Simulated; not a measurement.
# Sr2Ni2O4, r2SCAN +U: a self-consistent calculation at fixed positions

Program: an electronic-structure code (development build), plane waves with its own PAW datasets. The cell is strained, with displaced atoms. It was generated, and needn't be a real material.

## Input

Lengths are in Å, energies in eV and positions fractional. Keys for the starting density, mixing and convergence are left out.

```yaml
crystal:
  lattice:
    - [3.574234, -0.038673, -0.02712]
    - [1.875467, -8.238886, 0.004691]
    - [0.029649, 0.008734, -3.623045]
  atoms:
    - { symbol: Sr, position: [0.324906, 0.340455, 0.800538] }
    - { symbol: Sr, position: [0.616756, 0.678791, 0.272936] }
    - { symbol: Ni, position: [0.002313, 0.899, 0.72768], spin: 2.0 }
    - { symbol: Ni, position: [0.980616, 0.114185, 0.251615], spin: 2.0 }
    - { symbol: O, position: [0.968225, 0.119877, 0.710619] }
    - { symbol: O, position: [0.018788, 0.875178, 0.260832] }
    - { symbol: O, position: [0.166328, 0.655279, 0.788016] }
    - { symbol: O, position: [0.773057, 0.383909, 0.215242] }
kpoints:
  mp_grid: { grid: [5, 3, 5], shift: [0.0, 0.0, 0.5] }
magnetization:
  spin_polarized: true
scf:
  occupations: { method: gaussian, width: 0.2462 }
hamiltonian:
  pseudopotentials: { kind: paw }
  xc: r2scan
  hubbard: { projectors: atomic, sites: [{ species: Ni, l: d, u_eff: 4.22 }] }
basis:
  ecutwfc: 500
```

## Result

- Free energy: -21076.2305 eV per cell, -2634.5288 eV per atom (its zero depends on the PAW datasets)
- Energy extrapolated to zero smearing: -21076.2304 eV per cell
- Valence electrons: 80
- k-points at the start of the run: 38
- Spin: collinear
- Total spin moment of the cell: about 2.0 μB

Electrons near each atom are the smooth valence density's integral over a sphere (radii in Å: Sr 1.40, Ni 1.38, O 0.95). The spheres may overlap, only waves up to 11 Å⁻¹ are summed, and the values aren't ionic charges. The spin moments are the program's own, from other spheres that don't overlap.

| Atom | Electrons | Spin moment, μB |
|---|---|---|
| Sr 1 | 8.21 | 0.00 |
| Sr 2 | 8.26 | 0.00 |
| Ni 3 | 18.79 | -0.01 |
| Ni 4 | 18.37 | 1.49 |
| O 5 | 5.92 | 0.11 |
| O 6 | 5.87 | 0.08 |
| O 7 | 5.68 | 0.03 |
| O 8 | 5.69 | 0.10 |

Long-wave Fourier components of the smooth valence density, as its integral over the cell times exp(-iG·r), in electrons:

| h k l | d, Å | Re | Im |
|---|---|---|---|
| 0 1 0 | 8.218 | 18.8 | 0.59 |
| 0 2 0 | 4.109 | -1.14 | 0.82 |
| 0 0 1 | 3.623 | -0.54 | -0.48 |
| 1 1 0 | 3.507 | 32.2 | 0.50 |
| 1 0 0 | 3.476 | 34.9 | 1.40 |
| 0 1 -1 | 3.321 | 4.32 | -3.52 |
| 0 1 1 | 3.309 | -13.9 | -1.11 |
| 1 2 0 | 3.023 | 9.69 | 1.03 |
| 1 -1 0 | 2.964 | 25.8 | 1.61 |
| 0 3 0 | 2.739 | -1.95 | -2.71 |
| 0 2 -1 | 2.724 | 14.3 | -0.46 |
| 0 2 1 | 2.711 | -16.4 | 2.02 |
| 1 1 1 | 2.538 | -25.1 | -0.29 |
| 1 0 1 | 2.529 | 10.7 | 0.86 |

This state isn't known to be the ground state.
